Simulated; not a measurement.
# RuN2C2S2, PBE: a self-consistent calculation at fixed positions

Program: an electronic-structure code (development build), plane waves with its own PAW datasets. The cell is a known structure type with other elements put in, then strained and with its atoms displaced. It was generated, and needn't be a real material.

## Input

Lengths are in Å, energies in eV and positions fractional. Keys for the starting density, mixing and convergence are left out.

```yaml
crystal:
  lattice:
    - [0.031055, 3.743995, 0.069505]
    - [5.31285, -1.826916, -0.077596]
    - [1.928383, -0.096966, -6.06239]
  atoms:
    - { symbol: Ru, position: [0.030345, 0.00187, 0.011776] }
    - { symbol: "N", position: [0.890113, 0.737463, 0.827994] }
    - { symbol: "N", position: [0.104455, 0.262993, 0.17946] }
    - { symbol: C, position: [0.736718, 0.535632, 0.77836] }
    - { symbol: C, position: [0.265253, 0.461878, 0.231706] }
    - { symbol: S, position: [0.636756, 0.255128, 0.732423] }
    - { symbol: S, position: [0.348895, 0.744007, 0.262808] }
kpoints:
  mp_grid: { grid: [5, 4, 3], shift: [0.0, 0.5, 0.0] }
magnetization:
  spin_polarized: false
scf:
  occupations: { method: fermi_dirac }
  lower_state_search: "off"
hamiltonian:
  pseudopotentials: { kind: paw }
  xc: pbe
basis:
  ecutwfc: 420
```

## Result

- Free energy: -8950.1563 eV per cell, -1278.5938 eV per atom (its zero depends on the PAW datasets)
- Energy extrapolated to zero smearing: -8950.1476 eV per cell
- Valence electrons: 46
- k-points at the start of the run: 30
- Spin: not polarised

Electrons near each atom are the smooth valence density's integral over a sphere (radii in Å: Ru 1.40, N 1.02, C 1.06, S 1.32). The spheres may overlap, only waves up to 11 Å⁻¹ are summed, and the values aren't ionic charges.

| Atom | Electrons |
|---|---|
| Ru 1 | 15.12 |
| N 2 | 5.20 |
| N 3 | 5.23 |
| C 4 | 4.69 |
| C 5 | 4.75 |
| S 6 | 5.68 |
| S 7 | 5.81 |

Long-wave Fourier components of the smooth valence density, as its integral over the cell times exp(-iG·r), in electrons:

| h k l | d, Å | Re | Im |
|---|---|---|---|
| 0 0 1 | 6.043 | 18.0 | -1.18 |
| 0 1 0 | 5.063 | 5.93 | -0.19 |
| 0 1 1 | 4.660 | 10.9 | -0.70 |
| 1 0 0 | 3.541 | 12.1 | -2.19 |
| 1 -1 0 | 3.479 | 11.6 | -2.08 |
| 0 1 -1 | 3.396 | 11.1 | 0.90 |
| 1 -1 -1 | 3.219 | -0.83 | -1.40 |
| 1 0 1 | 3.158 | -0.41 | -2.68 |
| 0 1 2 | 3.045 | 7.69 | -1.55 |
| 0 0 2 | 3.022 | -3.65 | -1.13 |
| 1 0 -1 | 2.962 | 23.8 | -0.66 |
| 1 -1 1 | 2.846 | 22.6 | -2.35 |
| 0 2 1 | 2.647 | 9.03 | -0.85 |
| 1 1 0 | 2.541 | 6.53 | -1.54 |

This state isn't known to be the ground state.
